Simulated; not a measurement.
# Ti2Ca2Si2O10, r2SCAN: a self-consistent calculation at fixed positions

Program: an electronic-structure code (development build), plane waves with its own PAW datasets. The cell matches entry 9001844 of the Crystallography Open Database, at 0.973 times its volume per atom.

## Input

Lengths are in Å, energies in eV and positions fractional. Keys for the starting density, mixing and convergence are left out.

```yaml
crystal:
  lattice:
    - [-6.96348834, 0.0, 0.0]
    - [-1.30200784, -4.31130885, 2.96869718]
    - [-1.30200784, 4.31130885, 2.96869718]
  atoms:
    - { symbol: Ti, position: [0.5, 0.5, 0.5] }
    - { symbol: Ti, position: [0.0, 0.5, 0.5] }
    - { symbol: Ca, position: [0.75, 0.83078, 0.16922] }
    - { symbol: Ca, position: [0.25, 0.16922, 0.83078] }
    - { symbol: Si, position: [0.25, 0.8176, 0.1824] }
    - { symbol: Si, position: [0.75, 0.1824, 0.8176] }
    - { symbol: O, position: [0.25, 0.4295, 0.5705] }
    - { symbol: O, position: [0.75, 0.5705, 0.4295] }
    - { symbol: O, position: [0.0888, 0.1183, 0.2509] }
    - { symbol: O, position: [0.4112, 0.7491, 0.8817] }
    - { symbol: O, position: [0.9112, 0.8817, 0.7491] }
    - { symbol: O, position: [0.5888, 0.2509, 0.1183] }
    - { symbol: O, position: [0.6183, 0.1864, 0.6078] }
    - { symbol: O, position: [0.8817, 0.3922, 0.8136] }
    - { symbol: O, position: [0.3817, 0.8136, 0.3922] }
    - { symbol: O, position: [0.1183, 0.6078, 0.1864] }
kpoints:
  mp_grid: { grid: [3, 4, 4], shift: [0.5, 0.5, 0.5] }
magnetization:
  spin_polarized: false
scf:
  occupations: { method: fermi_dirac, width: 0.0299 }
  lower_state_search: "off"
hamiltonian:
  pseudopotentials: { kind: paw }
  xc: r2scan
basis:
  ecutwfc: 500
```

## Result

- Free energy: -15643.1421 eV per cell, -977.6964 eV per atom (its zero depends on the PAW datasets)
- Energy extrapolated to zero smearing: -15643.1421 eV per cell
- Valence electrons: 112
- k-points at the start of the run: 16
- Spin: not polarised

Electrons near each atom are the smooth valence density's integral over a sphere (radii in Å: Ti 1.40, Ca 1.40, Si 1.40, O 0.95). The spheres may overlap, only waves up to 11 Å⁻¹ are summed, and the values aren't ionic charges.

| Atom | Electrons |
|---|---|
| Ti 1 | 12.16 |
| Ti 2 | 12.16 |
| Ca 3 | 8.55 |
| Ca 4 | 8.55 |
| Si 5 | 7.45 |
| Si 6 | 7.45 |
| O 7 | 5.85 |
| O 8 | 5.85 |
| O 9 | 5.91 |
| O 10 | 5.91 |
| O 11 | 5.91 |
| O 12 | 5.91 |
| O 13 | 5.92 |
| O 14 | 5.92 |
| O 15 | 5.92 |
| O 16 | 5.92 |

Long-wave Fourier components of the smooth valence density, as its integral over the cell times exp(-iG·r), in electrons:

| h k l | d, Å | Re | Im |
|---|---|---|---|
| 0 0 1 | 4.890 | -15.8 | 0.00 |
| 0 1 0 | 4.890 | -15.8 | 0.00 |
| 1 0 1 | 4.704 | 3.14 | 0.00 |
| 1 1 0 | 4.704 | -3.14 | 0.00 |
| 0 1 -1 | 4.311 | 10.1 | 0.00 |
| 1 1 -1 | 3.572 | 0.42 | 0.00 |
| 1 -1 1 | 3.572 | -0.42 | 0.00 |
| 1 0 -1 | 3.378 | 1.44 | 0.00 |
| 1 -1 0 | 3.378 | -1.44 | 0.00 |
| 2 0 1 | 3.199 | -27.3 | 0.00 |
| 2 1 0 | 3.199 | -27.3 | 0.00 |
| 2 0 0 | 3.189 | 1.20 | 0.00 |
| 0 1 1 | 2.969 | 28.7 | 0.00 |
| 2 1 1 | 2.807 | -7.04 | 0.00 |

This state isn't known to be the ground state.
